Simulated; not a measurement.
# Sb2Mn2Eu, PBE +U with spin-orbit coupling: a self-consistent calculation at fixed positions

Program: an electronic-structure code (development build), plane waves with its own PAW datasets. The cell matches entry 1525185 of the Crystallography Open Database, at 0.980 times its volume per atom.

## Input

Lengths are in Å, energies in eV and positions fractional. Keys for the starting density, mixing and convergence are left out.

```yaml
crystal:
  lattice:
    - [4.538687, 0.0, 0.0]
    - [-2.269344, 3.930622, 0.0]
    - [0.0, 0.0, 7.607515]
  atoms:
    - { symbol: Sb, position: [0.3333, 0.6667, 0.26] }
    - { symbol: Sb, position: [0.6667, 0.3333, 0.74] }
    - { symbol: Mn, position: [0.3333, 0.6667, 0.62] }
    - { symbol: Mn, position: [0.6667, 0.3333, 0.38] }
    - { symbol: Eu, position: [0.0, 0.0, 0.0] }
kpoints:
  mp_grid: { grid: [5, 5, 3], shift: [0.0, 0.0, 0.0] }
magnetization:
  noncollinear: true
  spin_orbit: true
scf:
  occupations: { method: fermi_dirac }
hamiltonian:
  pseudopotentials: { kind: paw_fr }
  xc: pbe
  hubbard:
    projectors: all-electron-ortho-atomic
    sites: [{ species: Eu, l: f, u_eff: 7.48 }]
basis:
  ecutwfc: 420
```

## Result

- Free energy: -29539.2556 eV per cell, -5907.8511 eV per atom (its zero depends on the PAW datasets)
- Energy extrapolated to zero smearing: -29539.0489 eV per cell
- Valence electrons: 77
- k-points at the start of the run: 24
- Spin: spinor wavefunctions, with every site's spin moment under 0.01 μB

Electrons near each atom are the smooth valence density's integral over a sphere (radii in Å: Sb 1.40, Mn 1.40, Eu 1.40). The spheres may overlap, only waves up to 11 Å⁻¹ are summed, and the values aren't ionic charges.

| Atom | Electrons |
|---|---|
| Sb 1 | 13.19 |
| Sb 2 | 13.19 |
| Mn 3 | 14.11 |
| Mn 4 | 14.11 |
| Eu 5 | 14.49 |

Eigenvalues of the Hubbard occupation matrices (spin and orbital together):

- Eu 5 4f: 0.01 0.01 0.01 0.01 0.01 0.01 0.01 0.01 1.00 1.00 1.00 1.00 1.00 1.00

Long-wave Fourier components of the smooth valence density, as its integral over the cell times exp(-iG·r), in electrons:

| h k l | d, Å | Re | Im |
|---|---|---|---|
| 0 0 1 | 7.607 | -7.11 | 0.00 |
| 0 1 0 | 3.931 | -11.1 | 0.00 |
| 1 0 0 | 3.931 | -11.1 | 0.00 |
| 1 -1 0 | 3.931 | -11.1 | 0.00 |
| 0 0 2 | 3.804 | -8.11 | 0.00 |
| 0 1 1 | 3.492 | 23.3 | 0.00 |
| 0 1 -1 | 3.492 | 15.6 | 0.00 |
| 1 0 1 | 3.492 | 15.6 | 0.00 |
| 1 0 -1 | 3.492 | 23.3 | 0.00 |
| 1 -1 1 | 3.492 | 23.3 | 0.00 |
| 1 -1 -1 | 3.492 | 15.6 | 0.00 |
| 0 1 2 | 2.733 | 31.2 | 0.00 |
| 0 1 -2 | 2.733 | 1.10 | 0.00 |
| 1 0 2 | 2.733 | 1.10 | 0.00 |

A later search on this cell and these settings reached a lower state, so the state above isn't the ground state.
